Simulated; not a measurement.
# Mn2Sb2S4Cl2, PBE: a self-consistent calculation at fixed positions

Program: an electronic-structure code (development build), plane waves with its own PAW datasets. The cell is a known structure type with other elements put in, at an estimated volume. It was generated, and needn't be a real material.

## Input

Lengths are in Å, energies in eV and positions fractional. Keys for the starting density, mixing and convergence are left out.

```yaml
crystal:
  lattice:
    - [0.0, 3.811109, 0.0]
    - [6.269046, -1.905554, 0.0]
    - [0.165552, 0.0, -9.484514]
  atoms:
    - { symbol: Mn, position: [0.0, 0.0, 0.5] }
    - { symbol: Sb, position: [0.291, 0.582, 0.8094] }
    - { symbol: Sb, position: [0.709, 0.418, 0.1906] }
    - { symbol: S, position: [0.924, 0.848, 0.757] }
    - { symbol: S, position: [0.076, 0.152, 0.243] }
    - { symbol: Cl, position: [0.366, 0.732, 0.4299] }
    - { symbol: Cl, position: [0.634, 0.268, 0.5701] }
    - { symbol: S, position: [0.36, 0.72, 0.04884] }
    - { symbol: S, position: [0.64, 0.28, 0.95116] }
    - { symbol: Mn, position: [0.0, 0.0, 0.0] }
kpoints:
  mp_grid: { grid: [5, 3, 2], shift: [0.0, 0.0, 0.5] }
magnetization:
  spin_polarized: false
scf:
  occupations: { method: fermi_dirac }
  lower_state_search: "off"
hamiltonian:
  pseudopotentials: { kind: paw }
  xc: pbe
basis:
  ecutwfc: 420
```

## Result

- Free energy: -26534.9311 eV per cell, -2653.4931 eV per atom (its zero depends on the PAW datasets)
- Energy extrapolated to zero smearing: -26534.6860 eV per cell
- Valence electrons: 98
- k-points at the start of the run: 15
- Spin: not polarised

Electrons near each atom are the smooth valence density's integral over a sphere (radii in Å: Mn 1.40, Sb 1.40, S 1.32, Cl 1.28). The spheres may overlap, only waves up to 11 Å⁻¹ are summed, and the values aren't ionic charges.

| Atom | Electrons |
|---|---|
| Mn 1 | 13.92 |
| Sb 2 | 12.98 |
| Sb 3 | 12.98 |
| S 4 | 5.30 |
| S 5 | 5.30 |
| Cl 6 | 6.13 |
| Cl 7 | 6.13 |
| S 8 | 5.31 |
| S 9 | 5.31 |
| Mn 10 | 14.15 |

Long-wave Fourier components of the smooth valence density, as its integral over the cell times exp(-iG·r), in electrons:

| h k l | d, Å | Re | Im |
|---|---|---|---|
| 0 0 1 | 9.485 | 9.32 | 0.00 |
| 0 1 0 | 6.268 | 7.28 | 0.00 |
| 0 1 1 | 5.272 | -18.9 | 0.00 |
| 0 1 -1 | 5.188 | 3.15 | 0.00 |
| 0 0 2 | 4.742 | 13.6 | 0.00 |
| 0 1 2 | 3.814 | 20.3 | 0.00 |
| 0 1 -2 | 3.751 | 40.9 | 0.00 |
| 1 0 0 | 3.646 | 13.7 | 0.00 |
| 1 -1 0 | 3.646 | 13.7 | 0.00 |
| 1 0 1 | 3.409 | 10.1 | 0.00 |
| 1 -1 -1 | 3.409 | 10.1 | 0.00 |
| 1 -1 1 | 3.398 | -10.8 | 0.00 |
| 1 0 -1 | 3.398 | -10.8 | 0.00 |
| 0 0 3 | 3.162 | -15.6 | 0.00 |

This state isn't known to be the ground state.
